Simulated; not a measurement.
# Sr2Cl2I2, r2SCAN: a self-consistent calculation at fixed positions

Program: an electronic-structure code (development build), plane waves with its own PAW datasets. The cell is a known structure type with other elements put in, at an estimated volume. It was generated, and needn't be a real material.

## Input

Lengths are in Å, energies in eV and positions fractional. Keys for the starting density, mixing and convergence are left out.

```yaml
crystal:
  lattice:
    - [4.727864, 0.0, 0.0]
    - [0.0, 4.727864, 0.0]
    - [0.0, 0.0, 9.139887]
  atoms:
    - { symbol: Sr, position: [0.0, 0.5, 0.2] }
    - { symbol: Sr, position: [0.5, 0.0, 0.8] }
    - { symbol: Cl, position: [0.0, 0.0, 0.0] }
    - { symbol: Cl, position: [0.5, 0.5, 0.0] }
    - { symbol: I, position: [0.0, 0.5, 0.7] }
    - { symbol: I, position: [0.5, 0.0, 0.3] }
kpoints:
  mp_grid: { grid: [4, 4, 2], shift: [0.0, 0.0, 0.0] }
magnetization:
  spin_polarized: false
scf:
  occupations: { method: cold, width: 0.0187 }
  lower_state_search: "off"
hamiltonian:
  pseudopotentials: { kind: paw }
  xc: r2scan
basis:
  ecutwfc: 500
```

## Result

- Free energy: -24347.1937 eV per cell, -4057.8656 eV per atom (its zero depends on the PAW datasets)
- Energy extrapolated to zero smearing: -24347.1937 eV per cell
- Valence electrons: 68
- k-points at the start of the run: 12
- Spin: not polarised

Electrons near each atom are the smooth valence density's integral over a sphere (radii in Å: Sr 1.40, Cl 1.28, I 1.40). The spheres may overlap, only waves up to 11 Å⁻¹ are summed, and the values aren't ionic charges.

| Atom | Electrons |
|---|---|
| Sr 1 | 7.95 |
| Sr 2 | 7.95 |
| Cl 3 | 6.30 |
| Cl 4 | 6.30 |
| I 5 | 15.16 |
| I 6 | 15.16 |

Long-wave Fourier components of the smooth valence density, as its integral over the cell times exp(-iG·r), in electrons:

| h k l | d, Å | Re | Im |
|---|---|---|---|
| 0 0 1 | 9.140 | 8.77 | 0.00 |
| 0 0 2 | 4.570 | -21.6 | 0.00 |
| 0 1 1 | 4.199 | 0.00 | -12.6 |
| 0 1 -1 | 4.199 | 0.00 | 12.6 |
| 1 0 1 | 4.199 | 0.00 | 12.6 |
| 1 0 -1 | 4.199 | 0.00 | -12.6 |
| 1 1 0 | 3.343 | -24.2 | 0.00 |
| 1 -1 0 | 3.343 | -24.2 | 0.00 |
| 0 1 2 | 3.286 | 0.00 | 18.9 |
| 0 1 -2 | 3.286 | 0.00 | -18.9 |
| 1 0 2 | 3.286 | 0.00 | -18.9 |
| 1 0 -2 | 3.286 | 0.00 | 18.9 |
| 1 1 1 | 3.140 | 11.1 | 0.00 |
| 1 1 -1 | 3.140 | 11.1 | 0.00 |

This state isn't known to be the ground state.
